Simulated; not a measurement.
# C2Cl2F4Pb2, r2SCAN: a self-consistent calculation at fixed positions

Program: an electronic-structure code (development build), plane waves with its own PAW datasets. The cell is a known structure type with other elements put in, at an estimated volume. It was generated, and needn't be a real material.

## Input

Lengths are in Å, energies in eV and positions fractional. Keys for the starting density, mixing and convergence are left out.

```yaml
crystal:
  lattice:
    - [3.024502, 2.989019, 0.0]
    - [3.024502, -2.989019, 0.0]
    - [0.874713, 0.0, -9.552346]
  atoms:
    - { symbol: C, position: [0.633, 0.367, 0.5] }
    - { symbol: C, position: [0.367, 0.633, 0.5] }
    - { symbol: Cl, position: [0.273, 0.273, 0.8811] }
    - { symbol: Cl, position: [0.727, 0.727, 0.1189] }
    - { symbol: F, position: [0.788, 0.328, 0.6109] }
    - { symbol: F, position: [0.672, 0.212, 0.3891] }
    - { symbol: F, position: [0.212, 0.672, 0.3891] }
    - { symbol: F, position: [0.328, 0.788, 0.6109] }
    - { symbol: Pb, position: [0.7732, 0.7732, 0.777] }
    - { symbol: Pb, position: [0.2268, 0.2268, 0.223] }
kpoints:
  mp_grid: { grid: [4, 4, 2], shift: [0.0, 0.0, 0.0] }
magnetization:
  spin_polarized: false
scf:
  occupations: { method: fermi_dirac, width: 0.0945 }
  lower_state_search: "off"
hamiltonian:
  pseudopotentials: { kind: paw }
  xc: r2scan
basis:
  ecutwfc: 500
```

## Result

- Free energy: -29743.9171 eV per cell, -2974.3917 eV per atom (its zero depends on the PAW datasets)
- Energy extrapolated to zero smearing: -29743.8404 eV per cell
- Valence electrons: 78
- k-points at the start of the run: 14
- Spin: not polarised

Electrons near each atom are the smooth valence density's integral over a sphere (radii in Å: C 1.06, Cl 1.28, F 0.96, Pb 1.40). The spheres may overlap, only waves up to 11 Å⁻¹ are summed, and the values aren't ionic charges.

| Atom | Electrons |
|---|---|
| C 1 | 5.43 |
| C 2 | 5.43 |
| Cl 3 | 6.16 |
| Cl 4 | 6.16 |
| F 5 | 6.94 |
| F 6 | 6.94 |
| F 7 | 6.94 |
| F 8 | 6.94 |
| Pb 9 | 11.84 |
| Pb 10 | 11.84 |

Long-wave Fourier components of the smooth valence density, as its integral over the cell times exp(-iG·r), in electrons:

| h k l | d, Å | Re | Im |
|---|---|---|---|
| 0 0 1 | 9.552 | -14.2 | 0.00 |
| 0 0 2 | 4.776 | -8.41 | 0.00 |
| 0 1 0 | 4.243 | -5.30 | 0.00 |
| 1 0 0 | 4.243 | -5.30 | 0.00 |
| 0 1 1 | 3.974 | -7.23 | 0.00 |
| 1 0 1 | 3.974 | -7.23 | 0.00 |
| 0 1 -1 | 3.789 | 17.3 | 0.00 |
| 1 0 -1 | 3.789 | 17.3 | 0.00 |
| 0 1 2 | 3.278 | -2.61 | 0.00 |
| 1 0 2 | 3.278 | -2.61 | 0.00 |
| 0 0 3 | 3.184 | -6.00 | 0.00 |
| 0 1 -2 | 3.076 | -8.74 | 0.00 |
| 1 0 -2 | 3.076 | -8.74 | 0.00 |
| 1 1 0 | 3.012 | -1.10 | 0.00 |

This state isn't known to be the ground state.
